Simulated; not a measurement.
# Ga2B2O6, PBE: a self-consistent calculation at fixed positions

Program: an electronic-structure code (development build), plane waves with its own PAW datasets. The cell is strained, with displaced atoms. It was generated, and needn't be a real material.

## Input

Lengths are in Å, energies in eV and positions fractional. Keys for the starting density, mixing and convergence are left out.

```yaml
crystal:
  lattice:
    - [2.385008, 3.936521, -0.050709]
    - [-2.279643, 3.875688, -0.019911]
    - [-0.066996, -2.646267, 4.957863]
  atoms:
    - { symbol: Ga, position: [0.99663, 0.004368, 0.003044] }
    - { symbol: Ga, position: [0.497941, 0.512551, 0.497747] }
    - { symbol: B, position: [0.266107, 0.248427, 0.75125] }
    - { symbol: B, position: [0.746846, 0.757991, 0.249437] }
    - { symbol: O, position: [0.555611, 0.253163, 0.749657] }
    - { symbol: O, position: [0.944559, 0.555321, 0.757893] }
    - { symbol: O, position: [0.241054, 0.947439, 0.740173] }
    - { symbol: O, position: [0.458668, 0.743054, 0.247951] }
    - { symbol: O, position: [0.05187, 0.448201, 0.255743] }
    - { symbol: O, position: [0.74385, 0.058094, 0.251082] }
kpoints:
  mp_grid: { grid: [5, 5, 4], shift: [0.5, 0.0, 0.5] }
magnetization:
  spin_polarized: false
scf:
  occupations: { method: fermi_dirac }
  lower_state_search: "off"
hamiltonian:
  pseudopotentials: { kind: paw }
  xc: pbe
basis:
  ecutwfc: 420
```

## Result

- Free energy: -11288.2713 eV per cell, -1128.8271 eV per atom (its zero depends on the PAW datasets)
- Energy extrapolated to zero smearing: -11288.2713 eV per cell
- Valence electrons: 68
- k-points at the start of the run: 50
- Spin: not polarised

Electrons near each atom are the smooth valence density's integral over a sphere (radii in Å: Ga 1.40, B 1.15, O 0.95). The spheres may overlap, only waves up to 11 Å⁻¹ are summed, and the values aren't ionic charges.

| Atom | Electrons |
|---|---|
| Ga 1 | 12.48 |
| Ga 2 | 12.58 |
| B 3 | 5.07 |
| B 4 | 5.37 |
| O 5 | 5.94 |
| O 6 | 5.85 |
| O 7 | 5.90 |
| O 8 | 5.94 |
| O 9 | 5.88 |
| O 10 | 5.95 |

Long-wave Fourier components of the smooth valence density, as its integral over the cell times exp(-iG·r), in electrons:

| h k l | d, Å | Re | Im |
|---|---|---|---|
| 0 0 1 | 4.933 | -0.23 | -0.37 |
| 1 0 0 | 3.887 | -0.19 | 0.65 |
| 0 1 0 | 3.826 | -0.24 | 0.46 |
| 1 1 -1 | 3.792 | -0.01 | 0.50 |
| 1 0 -1 | 3.584 | 12.8 | 0.32 |
| 0 1 -1 | 3.487 | 12.7 | -1.00 |
| 1 1 0 | 3.429 | 13.1 | -0.52 |
| 1 1 -2 | 2.709 | 22.1 | 0.26 |
| 0 1 1 | 2.706 | 21.3 | -0.71 |
| 1 0 1 | 2.705 | 22.0 | 0.97 |
| 0 0 2 | 2.467 | -8.93 | 0.05 |
| 1 0 -2 | 2.413 | 0.73 | -0.55 |
| 0 1 -2 | 2.368 | 0.01 | 1.98 |
| 1 1 1 | 2.339 | -0.24 | 0.80 |

This state isn't known to be the ground state.
